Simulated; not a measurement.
# Pb2PdLi, r2SCAN: a self-consistent calculation at fixed positions

Program: an electronic-structure code (development build), plane waves with its own PAW datasets. The cell is a known structure type with other elements put in, then strained and with its atoms displaced. It was generated, and needn't be a real material.

## Input

Lengths are in Å, energies in eV and positions fractional. Keys for the starting density, mixing and convergence are left out.

```yaml
crystal:
  lattice:
    - [0.072349, 3.394577, 3.653994]
    - [3.718085, 0.00364, 3.722702]
    - [3.680292, 3.425492, 0.041433]
  atoms:
    - { symbol: Pb, position: [0.246229, 0.213082, 0.281285] }
    - { symbol: Pb, position: [0.713103, 0.718155, 0.794727] }
    - { symbol: Pd, position: [0.516126, 0.517262, 0.525204] }
    - { symbol: Li, position: [0.01872, 0.987634, 0.920025] }
kpoints:
  mp_grid: { grid: [5, 4, 5], shift: [0.0, 0.5, 0.5] }
magnetization:
  spin_polarized: false
scf:
  occupations: { method: fermi_dirac }
  lower_state_search: "off"
hamiltonian:
  pseudopotentials: { kind: paw }
  xc: r2scan
basis:
  ecutwfc: 500
```

## Result

- Free energy: -31033.3223 eV per cell, -7758.3306 eV per atom (its zero depends on the PAW datasets)
- Energy extrapolated to zero smearing: -31033.2854 eV per cell
- Valence electrons: 49
- k-points at the start of the run: 50
- Spin: not polarised

Electrons near each atom are the smooth valence density's integral over a sphere (radii in Å: Pb 1.40, Pd 1.40, Li 1.40). The spheres may overlap, only waves up to 11 Å⁻¹ are summed, and the values aren't ionic charges.

| Atom | Electrons |
|---|---|
| Pb 1 | 12.03 |
| Pb 2 | 12.03 |
| Pd 3 | 17.18 |
| Li 4 | 2.62 |

Long-wave Fourier components of the smooth valence density, as its integral over the cell times exp(-iG·r), in electrons:

| h k l | d, Å | Re | Im |
|---|---|---|---|
| 1 1 1 | 4.168 | -10.5 | 6.23 |
| 0 1 0 | 4.162 | -11.8 | 1.78 |
| 0 0 1 | 4.111 | -11.4 | 3.13 |
| 1 0 0 | 4.062 | -13.9 | 0.92 |
| 1 1 0 | 3.666 | -1.74 | -8.92 |
| 0 1 1 | 3.662 | -3.32 | -1.99 |
| 1 0 1 | 3.408 | -2.64 | -0.67 |
| 1 2 1 | 2.631 | 22.9 | 0.09 |
| 1 0 -1 | 2.553 | 22.8 | 3.96 |
| 1 1 2 | 2.507 | 21.4 | -5.24 |
| 0 1 -1 | 2.506 | 22.2 | 5.07 |
| 2 1 1 | 2.486 | 21.7 | -1.21 |
| 1 -1 0 | 2.482 | 23.1 | -1.29 |
| 1 2 0 | 2.216 | -5.92 | 3.12 |

This state isn't known to be the ground state.
